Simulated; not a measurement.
# Cd2O2Cl2H2, LDA: a self-consistent calculation at fixed positions

Program: an electronic-structure code (development build), plane waves with its own PAW datasets. The cell is disordered. It was generated, and needn't be a real material.

## Input

Lengths are in Å, energies in eV and positions fractional. Keys for the starting density, mixing and convergence are left out.

```yaml
crystal:
  lattice:
    - [5.069624, 0.674771, 0.867481]
    - [0.565825, 4.154082, 0.140697]
    - [-0.042096, 0.218043, 6.103662]
  atoms:
    - { symbol: Cd, position: [0.355035, 0.095952, 0.268029] }
    - { symbol: Cd, position: [0.981231, 0.60315, 0.648408] }
    - { symbol: O, position: [0.591657, 0.503322, 0.433365] }
    - { symbol: O, position: [0.061143, 0.052643, 0.903911] }
    - { symbol: Cl, position: [0.919902, 0.675251, 0.170532] }
    - { symbol: Cl, position: [0.505068, 0.318627, 0.805778] }
    - { symbol: H, position: [0.654333, 0.419651, 0.085864] }
    - { symbol: H, position: [0.822203, 0.088856, 0.423433] }
kpoints:
  mp_grid: { grid: [4, 5, 3], shift: [0.0, 0.0, 0.0] }
magnetization:
  spin_polarized: false
scf:
  occupations: { method: gaussian, width: 0.016 }
  lower_state_search: "off"
hamiltonian:
  pseudopotentials: { kind: paw }
  xc: lda
basis:
  ecutwfc: 420
```

## Result

- Free energy: -19456.2736 eV per cell, -2432.0342 eV per atom (its zero depends on the PAW datasets)
- Energy extrapolated to zero smearing: -19456.2733 eV per cell
- Valence electrons: 68
- k-points at the start of the run: 31
- Spin: not polarised

Electrons near each atom are the smooth valence density's integral over a sphere (radii in Å: Cd 1.40, O 0.95, Cl 1.28, H 0.66). The spheres may overlap, only waves up to 11 Å⁻¹ are summed, and the values aren't ionic charges.

| Atom | Electrons |
|---|---|
| Cd 1 | 18.44 |
| Cd 2 | 18.41 |
| O 3 | 5.31 |
| O 4 | 5.27 |
| Cl 5 | 6.00 |
| Cl 6 | 6.02 |
| H 7 | 0.39 |
| H 8 | 0.42 |

Long-wave Fourier components of the smooth valence density, as its integral over the cell times exp(-iG·r), in electrons:

| h k l | d, Å | Re | Im |
|---|---|---|---|
| 0 0 1 | 6.022 | -8.26 | -2.81 |
| 1 0 0 | 4.941 | 6.13 | -6.39 |
| 1 0 1 | 4.143 | -9.91 | 15.8 |
| 0 1 0 | 4.042 | -3.86 | -1.82 |
| 1 1 0 | 3.623 | -19.8 | 3.36 |
| 1 0 -1 | 3.562 | 8.11 | -20.5 |
| 0 1 1 | 3.396 | 3.13 | -21.7 |
| 0 1 -1 | 3.318 | 19.0 | 11.2 |
| 1 1 1 | 3.307 | -3.40 | 5.86 |
| 0 0 2 | 3.011 | -16.4 | -2.99 |
| 1 1 -1 | 2.934 | 16.6 | -9.38 |
| 1 -1 0 | 2.794 | -0.99 | -29.8 |
| 1 0 2 | 2.766 | 8.53 | -6.73 |
| 1 -1 1 | 2.604 | -0.12 | 0.55 |

This state isn't known to be the ground state.
